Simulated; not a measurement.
# Cs3AlF6, PBE: a self-consistent calculation at fixed positions

Program: an electronic-structure code (development build), plane waves with its own PAW datasets. The cell is strained, with displaced atoms. It was generated, and needn't be a real material.

## Input

Lengths are in Å, energies in eV and positions fractional. Keys for the starting density, mixing and convergence are left out.

```yaml
crystal:
  lattice:
    - [-0.043059, 4.566302, 4.644974]
    - [4.719265, -0.024122, 4.626037]
    - [4.637651, 4.465751, 0.057492]
  atoms:
    - { symbol: Cs, position: [0.744497, 0.750359, 0.750652] }
    - { symbol: Cs, position: [0.254484, 0.226714, 0.247022] }
    - { symbol: Cs, position: [0.003016, 0.992859, 0.008088] }
    - { symbol: Al, position: [0.517406, 0.494415, 0.485035] }
    - { symbol: F, position: [0.301422, 0.694416, 0.685929] }
    - { symbol: F, position: [0.704749, 0.28994, 0.710997] }
    - { symbol: F, position: [0.687325, 0.304853, 0.326954] }
    - { symbol: F, position: [0.295463, 0.707719, 0.311235] }
    - { symbol: F, position: [0.698045, 0.70038, 0.306284] }
    - { symbol: F, position: [0.291921, 0.302077, 0.700012] }
kpoints:
  mp_grid: { grid: [4, 4, 4], shift: [0.0, 0.5, 0.5] }
magnetization:
  spin_polarized: false
scf:
  occupations: { method: fermi_dirac }
  lower_state_search: "off"
hamiltonian:
  pseudopotentials: { kind: paw }
  xc: pbe
basis:
  ecutwfc: 420
```

## Result

- Free energy: -22413.9648 eV per cell, -2241.3965 eV per atom (its zero depends on the PAW datasets)
- Energy extrapolated to zero smearing: -22413.9648 eV per cell
- Valence electrons: 72
- k-points at the start of the run: 32
- Spin: not polarised

Electrons near each atom are the smooth valence density's integral over a sphere (radii in Å: Cs 1.40, Al 1.40, F 0.96). The spheres may overlap, only waves up to 11 Å⁻¹ are summed, and the values aren't ionic charges.

| Atom | Electrons |
|---|---|
| Cs 1 | 6.69 |
| Cs 2 | 6.69 |
| Cs 3 | 6.75 |
| Al 4 | 4.87 |
| F 5 | 6.74 |
| F 6 | 6.74 |
| F 7 | 6.81 |
| F 8 | 6.76 |
| F 9 | 6.76 |
| F 10 | 6.73 |

Long-wave Fourier components of the smooth valence density, as its integral over the cell times exp(-iG·r), in electrons:

| h k l | d, Å | Re | Im |
|---|---|---|---|
| 1 0 0 | 5.386 | -8.02 | -0.32 |
| 0 1 0 | 5.355 | -6.59 | 0.29 |
| 1 1 1 | 5.319 | -9.73 | 0.07 |
| 0 0 1 | 5.231 | -9.41 | 0.23 |
| 0 1 1 | 4.699 | 12.7 | -1.58 |
| 1 1 0 | 4.606 | 11.2 | -0.43 |
| 1 0 1 | 4.526 | 11.0 | 0.33 |
| 1 -1 0 | 3.305 | 4.07 | -0.55 |
| 1 2 1 | 3.304 | 4.86 | 0.58 |
| 1 0 -1 | 3.275 | 5.28 | -0.31 |
| 2 1 1 | 3.256 | 3.49 | 1.03 |
| 1 1 2 | 3.216 | 5.82 | 1.76 |
| 0 1 -1 | 3.201 | 3.35 | 0.37 |
| 0 2 1 | 2.842 | 5.96 | -0.22 |

This state isn't known to be the ground state.
